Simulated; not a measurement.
# Zn2CuAs2O8, r2SCAN: a self-consistent calculation at fixed positions

Program: an electronic-structure code (development build), plane waves with its own PAW datasets. The cell is a slab in vacuum. It was generated, and needn't be a real material.

## Input

Lengths are in Å, energies in eV and positions fractional. Keys for the starting density, mixing and convergence are left out.

```yaml
crystal:
  lattice:
    - [5.499136, 0.0, 0.0]
    - [-2.022944, 4.637743, 0.0]
    - [0.0, 0.0, 22.83196872]
  atoms:
    - { symbol: Zn, position: [0.542987, 0.202863, 0.48110063] }
    - { symbol: Zn, position: [0.252187, 0.745233, 0.37228502] }
    - { symbol: Cu, position: [0.136906, 0.421914, 0.5653648] }
    - { symbol: As, position: [0.885699, 0.827894, 0.50282329] }
    - { symbol: As, position: [0.366991, 0.005534, 0.62771498] }
    - { symbol: O, position: [0.834643, 0.150578, 0.51518239] }
    - { symbol: O, position: [0.421434, 0.71488, 0.61246826] }
    - { symbol: O, position: [0.127332, 0.842442, 0.45315867] }
    - { symbol: O, position: [0.629561, 0.11708, 0.39483123] }
    - { symbol: O, position: [0.568415, 0.61293, 0.4685282] }
    - { symbol: O, position: [0.19496, 0.338402, 0.38174036] }
    - { symbol: O, position: [0.88812, 0.665918, 0.57542003] }
    - { symbol: O, position: [0.344329, 0.157708, 0.54714968] }
kpoints:
  mp_grid: { grid: [4, 4, 1], shift: [0.5, 0.0, 0.0] }
magnetization:
  spin_polarized: false
scf:
  occupations: { method: fermi_dirac }
  lower_state_search: "off"
hamiltonian:
  pseudopotentials: { kind: paw }
  xc: r2scan
efield:
  axis: 3
  dipole_correction: true
basis:
  ecutwfc: 500
```

## Result

- Free energy: -27545.2806 eV per cell, -2118.8677 eV per atom (its zero depends on the PAW datasets)
- Energy extrapolated to zero smearing: -27545.1115 eV per cell
- Valence electrons: 121
- k-points at the start of the run: 8
- Spin: not polarised

Electrons near each atom are the smooth valence density's integral over a sphere (radii in Å: Zn 1.40, Cu 1.40, As 1.40, O 0.95). The spheres may overlap, only waves up to 11 Å⁻¹ are summed, and the values aren't ionic charges.

| Atom | Electrons |
|---|---|
| Zn 1 | 11.86 |
| Zn 2 | 10.97 |
| Cu 3 | 18.40 |
| As 4 | 15.53 |
| As 5 | 14.55 |
| O 6 | 5.75 |
| O 7 | 5.75 |
| O 8 | 5.71 |
| O 9 | 5.32 |
| O 10 | 5.61 |
| O 11 | 5.30 |
| O 12 | 5.57 |
| O 13 | 5.66 |

Long-wave Fourier components of the smooth valence density, as its integral over the cell times exp(-iG·r), in electrons:

| h k l | d, Å | Re | Im |
|---|---|---|---|
| 0 0 1 | 22.832 | -105 | 6.76 |
| 0 0 2 | 11.416 | 64.9 | -12.0 |
| 0 0 3 | 7.611 | -21.3 | 14.7 |
| 0 0 4 | 5.708 | -6.69 | -14.7 |
| 1 0 0 | 5.040 | -2.06 | -22.9 |
| 1 0 1 | 4.922 | 3.14 | 13.8 |
| 1 0 -1 | 4.922 | -4.69 | 16.0 |
| 0 1 0 | 4.638 | 7.80 | 3.56 |
| 1 0 2 | 4.611 | -0.37 | 2.82 |
| 1 0 -2 | 4.611 | 14.6 | 5.93 |
| 0 0 5 | 4.566 | 11.6 | 11.9 |
| 0 1 1 | 4.545 | -3.71 | -0.21 |
| 0 1 -1 | 4.545 | -7.60 | -2.97 |
| 1 -1 0 | 4.400 | -13.6 | -4.38 |

This state isn't known to be the ground state.
